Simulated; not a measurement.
# Eu2P2, LDA +U: a self-consistent calculation at fixed positions

Program: an electronic-structure code (development build), plane waves with its own PAW datasets. The cell is a known structure type with other elements put in, at an estimated volume. It was generated, and needn't be a real material.

## Input

Lengths are in Å, energies in eV and positions fractional. Keys for the starting density, mixing and convergence are left out.

```yaml
crystal:
  lattice:
    - [5.81369895, 2.90684947, 2.90684947]
    - [2.90684947, 5.81369895, 2.90684947]
    - [2.90684947, 2.90684947, 5.81369895]
  atoms:
    - { symbol: Eu, position: [0.0, 0.0, 0.0], spin: 6.0 }
    - { symbol: Eu, position: [0.5, 0.5, 0.5], spin: -6.0 }
    - { symbol: P, position: [0.25, 0.25, 0.25] }
    - { symbol: P, position: [0.75, 0.75, 0.75] }
kpoints:
  mp_grid: { grid: [5, 5, 5], shift: [0.5, 0.5, 0.5] }
magnetization:
  spin_polarized: true
scf:
  occupations: { method: fermi_dirac }
hamiltonian:
  pseudopotentials: { kind: paw }
  xc: lda
  hubbard:
    projectors: all-electron-ortho-atomic
    sites: [{ species: Eu, l: f, u_eff: 2.67 }]
basis:
  ecutwfc: 420
```

## Result

- Free energy: -18587.1192 eV per cell, -4646.7798 eV per atom (its zero depends on the PAW datasets)
- Energy extrapolated to zero smearing: -18587.0399 eV per cell
- Valence electrons: 44
- k-points at the start of the run: 63 (the crystal's symmetry wasn't imposed)
- Spin: collinear
- Total spin moment of the cell: about 0.0 μB

Electrons near each atom are the smooth valence density's integral over a sphere (radii in Å: Eu 1.40, P 1.39). The spheres may overlap, only waves up to 11 Å⁻¹ are summed, and the values aren't ionic charges. The spin moments are the program's own, from other spheres that don't overlap.

| Atom | Electrons | Spin moment, μB |
|---|---|---|
| Eu 1 | 14.84 | 6.56 |
| Eu 2 | 14.84 | -6.56 |
| P 3 | 4.45 | 0.00 |
| P 4 | 4.45 | 0.00 |

Long-wave Fourier components of the smooth valence density, as its integral over the cell times exp(-iG·r), in electrons:

| h k l | d, Å | Re | Im |
|---|---|---|---|
| 0 1 1 | 3.357 | 16.7 | 0.00 |
| 1 0 1 | 3.357 | 16.7 | 0.00 |
| 1 1 0 | 3.357 | 16.7 | 0.00 |
| 2 2 2 | 3.357 | 16.7 | 0.00 |
| 1 1 2 | 2.907 | 22.2 | 0.00 |
| 1 2 1 | 2.907 | 22.2 | 0.00 |
| 2 1 1 | 2.907 | 22.2 | 0.00 |
| 0 1 -1 | 2.055 | 13.2 | 0.00 |
| 1 0 -1 | 2.055 | 13.2 | 0.00 |
| 1 -1 0 | 2.055 | 13.2 | 0.00 |
| 2 3 3 | 2.055 | 13.2 | 0.00 |
| 3 2 3 | 2.055 | 13.2 | 0.00 |
| 3 3 2 | 2.055 | 13.2 | 0.00 |
| 0 0 2 | 1.753 | 9.43 | 0.00 |

This state isn't known to be the ground state.
